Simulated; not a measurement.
# Ti2Lu2Ge2, r2SCAN: a self-consistent calculation at fixed positions

Program: an electronic-structure code (development build), plane waves with its own PAW datasets. The cell is a known structure type with other elements put in, at an estimated volume. It was generated, and needn't be a real material.

## Input

Lengths are in Å, energies in eV and positions fractional. Keys for the starting density, mixing and convergence are left out.

```yaml
crystal:
  lattice:
    - [3.97252, 0.0, 0.0]
    - [0.0, 3.97252, 0.0]
    - [0.0, 0.0, 7.595744]
  atoms:
    - { symbol: Ti, position: [0.75, 0.25, 0.0] }
    - { symbol: Ti, position: [0.25, 0.75, 0.0] }
    - { symbol: Lu, position: [0.25, 0.25, 0.65] }
    - { symbol: Lu, position: [0.75, 0.75, 0.35] }
    - { symbol: Ge, position: [0.25, 0.25, 0.222] }
    - { symbol: Ge, position: [0.75, 0.75, 0.778] }
kpoints:
  mp_grid: { grid: [5, 5, 3], shift: [0.0, 0.0, 0.0] }
magnetization:
  spin_polarized: false
scf:
  occupations: { method: fermi_dirac, width: 0.0958 }
  lower_state_search: "off"
hamiltonian:
  pseudopotentials: { kind: paw }
  xc: r2scan
basis:
  ecutwfc: 500
```

## Result

- Free energy: -43106.2346 eV per cell, -7184.3724 eV per atom (its zero depends on the PAW datasets)
- Energy extrapolated to zero smearing: -43106.1452 eV per cell
- Valence electrons: 102
- k-points at the start of the run: 12
- Spin: not polarised

Electrons near each atom are the smooth valence density's integral over a sphere (radii in Å: Ti 1.40, Lu 1.40, Ge 1.40). The spheres may overlap, only waves up to 11 Å⁻¹ are summed, and the values aren't ionic charges.

| Atom | Electrons |
|---|---|
| Ti 1 | 11.07 |
| Ti 2 | 11.07 |
| Lu 3 | 22.82 |
| Lu 4 | 22.82 |
| Ge 5 | 13.33 |
| Ge 6 | 13.33 |

Long-wave Fourier components of the smooth valence density, as its integral over the cell times exp(-iG·r), in electrons:

| h k l | d, Å | Re | Im |
|---|---|---|---|
| 0 0 1 | 7.596 | -0.76 | 0.00 |
| 0 0 2 | 3.798 | -15.5 | 0.00 |
| 0 1 1 | 3.520 | 9.36 | 0.00 |
| 0 1 -1 | 3.520 | -9.36 | 0.00 |
| 1 0 1 | 3.520 | 9.36 | 0.00 |
| 1 0 -1 | 3.520 | -9.36 | 0.00 |
| 1 1 0 | 2.809 | -38.0 | 0.00 |
| 1 -1 0 | 2.809 | 38.0 | 0.00 |
| 0 1 2 | 2.745 | -37.1 | 0.00 |
| 0 1 -2 | 2.745 | 37.1 | 0.00 |
| 1 0 2 | 2.745 | -37.1 | 0.00 |
| 1 0 -2 | 2.745 | 37.1 | 0.00 |
| 1 1 1 | 2.635 | 28.4 | 0.00 |
| 1 1 -1 | 2.635 | 28.4 | 0.00 |

This state isn't known to be the ground state.
